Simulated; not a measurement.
# F6Rb3Bi, RPBE: a self-consistent calculation at fixed positions

Program: an electronic-structure code (development build), plane waves with its own PAW datasets. The cell is a known structure type with other elements put in, then strained and with its atoms displaced. It was generated, and needn't be a real material.

## Input

Lengths are in Å, energies in eV and positions fractional. Keys for the starting density, mixing and convergence are left out.

```yaml
crystal:
  lattice:
    - [0.047712, 4.661169, 4.612046]
    - [4.626265, -0.019985, 4.679743]
    - [4.581514, 4.684115, 0.024766]
  atoms:
    - { symbol: F, position: [0.791309, 0.236772, 0.232015] }
    - { symbol: F, position: [0.209851, 0.778616, 0.207091] }
    - { symbol: F, position: [0.203399, 0.763989, 0.791008] }
    - { symbol: F, position: [0.735405, 0.248809, 0.753259] }
    - { symbol: F, position: [0.232329, 0.240166, 0.767147] }
    - { symbol: F, position: [0.764754, 0.756155, 0.245339] }
    - { symbol: Rb, position: [0.495331, 0.516216, 0.534936] }
    - { symbol: Rb, position: [0.255488, 0.248774, 0.27325] }
    - { symbol: Rb, position: [0.738259, 0.771316, 0.729274] }
    - { symbol: Bi, position: [0.942401, 0.002087, 0.057695] }
kpoints:
  mp_grid: { grid: [4, 4, 4], shift: [0.5, 0.5, 0.5] }
magnetization:
  spin_polarized: false
scf:
  occupations: { method: cold, width: 0.0205 }
  lower_state_search: "off"
hamiltonian:
  pseudopotentials: { kind: paw }
  xc: rpbe
basis:
  ecutwfc: 420
```

## Result

- Free energy: -27102.8592 eV per cell, -2710.2859 eV per atom (its zero depends on the PAW datasets)
- Energy extrapolated to zero smearing: -27102.8592 eV per cell
- Valence electrons: 84
- k-points at the start of the run: 32
- Spin: not polarised

Electrons near each atom are the smooth valence density's integral over a sphere (radii in Å: F 0.96, Rb 1.40, Bi 1.40). The spheres may overlap, only waves up to 11 Å⁻¹ are summed, and the values aren't ionic charges.

| Atom | Electrons |
|---|---|
| F 1 | 6.81 |
| F 2 | 6.77 |
| F 3 | 6.73 |
| F 4 | 6.74 |
| F 5 | 6.69 |
| F 6 | 6.80 |
| Rb 7 | 7.75 |
| Rb 8 | 7.45 |
| Rb 9 | 7.45 |
| Bi 10 | 13.23 |

Long-wave Fourier components of the smooth valence density, as its integral over the cell times exp(-iG·r), in electrons:

| h k l | d, Å | Re | Im |
|---|---|---|---|
| 0 1 0 | 5.399 | 8.83 | 0.25 |
| 1 1 1 | 5.369 | 9.42 | 2.14 |
| 0 0 1 | 5.329 | 7.63 | -2.29 |
| 1 0 0 | 5.294 | 9.34 | 4.01 |
| 1 0 1 | 4.683 | 18.8 | -6.04 |
| 1 1 0 | 4.633 | 17.0 | 4.81 |
| 0 1 1 | 4.579 | 17.3 | -3.95 |
| 0 1 -1 | 3.309 | 11.0 | 5.46 |
| 1 2 1 | 3.290 | 10.7 | -0.89 |
| 2 1 1 | 3.278 | 10.9 | -3.10 |
| 1 1 2 | 3.275 | 10.8 | -8.69 |
| 1 -1 0 | 3.273 | 11.4 | 1.43 |
| 1 0 -1 | 3.225 | 9.78 | 6.00 |
| 1 -1 1 | 2.827 | 0.42 | -1.08 |

This state isn't known to be the ground state.
